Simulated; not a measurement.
# Er2Pd4Si4, PBE: a self-consistent calculation at fixed positions

Program: an electronic-structure code (development build), plane waves with its own PAW datasets. The cell is a known structure type with other elements put in, at an estimated volume. It was generated, and needn't be a real material.

## Input

Lengths are in Å, energies in eV and positions fractional. Keys for the starting density, mixing and convergence are left out.

```yaml
crystal:
  lattice:
    - [4.08213493, 4.08213493, 0.0]
    - [6.12320239, 2.04106746, -4.8930106]
    - [2.04106746, 6.12320239, -4.8930106]
  atoms:
    - { symbol: Er, position: [0.0, 0.0, 0.0], spin: 3.0 }
    - { symbol: Er, position: [0.5, 0.5, 0.5], spin: 3.0 }
    - { symbol: Pd, position: [0.25, 0.0, 0.5], spin: 1.0 }
    - { symbol: Pd, position: [0.75, 0.5, 0.0], spin: 1.0 }
    - { symbol: Pd, position: [0.25, 0.5, 0.0], spin: 1.0 }
    - { symbol: Pd, position: [0.75, 0.0, 0.5], spin: 1.0 }
    - { symbol: Si, position: [0.266, 0.117, 0.117] }
    - { symbol: Si, position: [0.766, 0.617, 0.617] }
    - { symbol: Si, position: [0.234, 0.383, 0.383] }
    - { symbol: Si, position: [0.734, 0.883, 0.883] }
kpoints:
  mp_grid: { grid: [5, 4, 4], shift: [0.0, 0.0, 0.0] }
magnetization:
  spin_polarized: true
scf:
  occupations: { method: fermi_dirac, width: 0.0373 }
hamiltonian:
  pseudopotentials: { kind: paw }
  xc: pbe
basis:
  ecutwfc: 420
```

## Result

- Free energy: -54617.7387 eV per cell, -5461.7739 eV per atom (its zero depends on the PAW datasets)
- Energy extrapolated to zero smearing: -54617.7093 eV per cell
- Valence electrons: 132
- k-points at the start of the run: 42 (the crystal's symmetry wasn't imposed)
- Spin: collinear
- Total spin moment of the cell: about 5.1 μB

Electrons near each atom are the smooth valence density's integral over a sphere (radii in Å: Er 1.40, Pd 1.40, Si 1.40). The spheres may overlap, only waves up to 11 Å⁻¹ are summed, and the values aren't ionic charges. The spin moments are the program's own, from other spheres that don't overlap.

| Atom | Electrons | Spin moment, μB |
|---|---|---|
| Er 1 | 19.92 | 2.61 |
| Er 2 | 19.92 | 2.61 |
| Pd 3 | 17.65 | -0.01 |
| Pd 4 | 17.65 | -0.01 |
| Pd 5 | 17.65 | -0.01 |
| Pd 6 | 17.65 | -0.01 |
| Si 7 | 3.86 | -0.01 |
| Si 8 | 3.86 | -0.01 |
| Si 9 | 3.86 | -0.01 |
| Si 10 | 3.86 | -0.01 |

Long-wave Fourier components of the smooth valence density, as its integral over the cell times exp(-iG·r), in electrons:

| h k l | d, Å | Re | Im |
|---|---|---|---|
| 0 1 1 | 4.893 | -22.8 | 0.00 |
| 1 0 1 | 3.768 | 27.5 | 0.00 |
| 1 1 0 | 3.768 | 27.5 | 0.00 |
| 1 1 2 | 3.768 | 27.5 | 0.00 |
| 1 2 1 | 3.768 | 27.5 | 0.00 |
| 0 1 -1 | 2.886 | -13.2 | 0.00 |
| 2 2 2 | 2.886 | -13.2 | 0.00 |
| 1 0 -1 | 2.548 | 27.0 | 0.00 |
| 1 -1 0 | 2.548 | 27.0 | 0.00 |
| 1 3 2 | 2.548 | 27.0 | 0.00 |
| 1 2 3 | 2.548 | 27.0 | 0.00 |
| 2 1 1 | 2.486 | 64.4 | 0.00 |
| 0 0 2 | 2.486 | 64.4 | 0.00 |
| 0 2 0 | 2.486 | 64.4 | 0.00 |

This state isn't known to be the ground state. An open f shell has many self-consistent states, and a run often ends in a higher one.
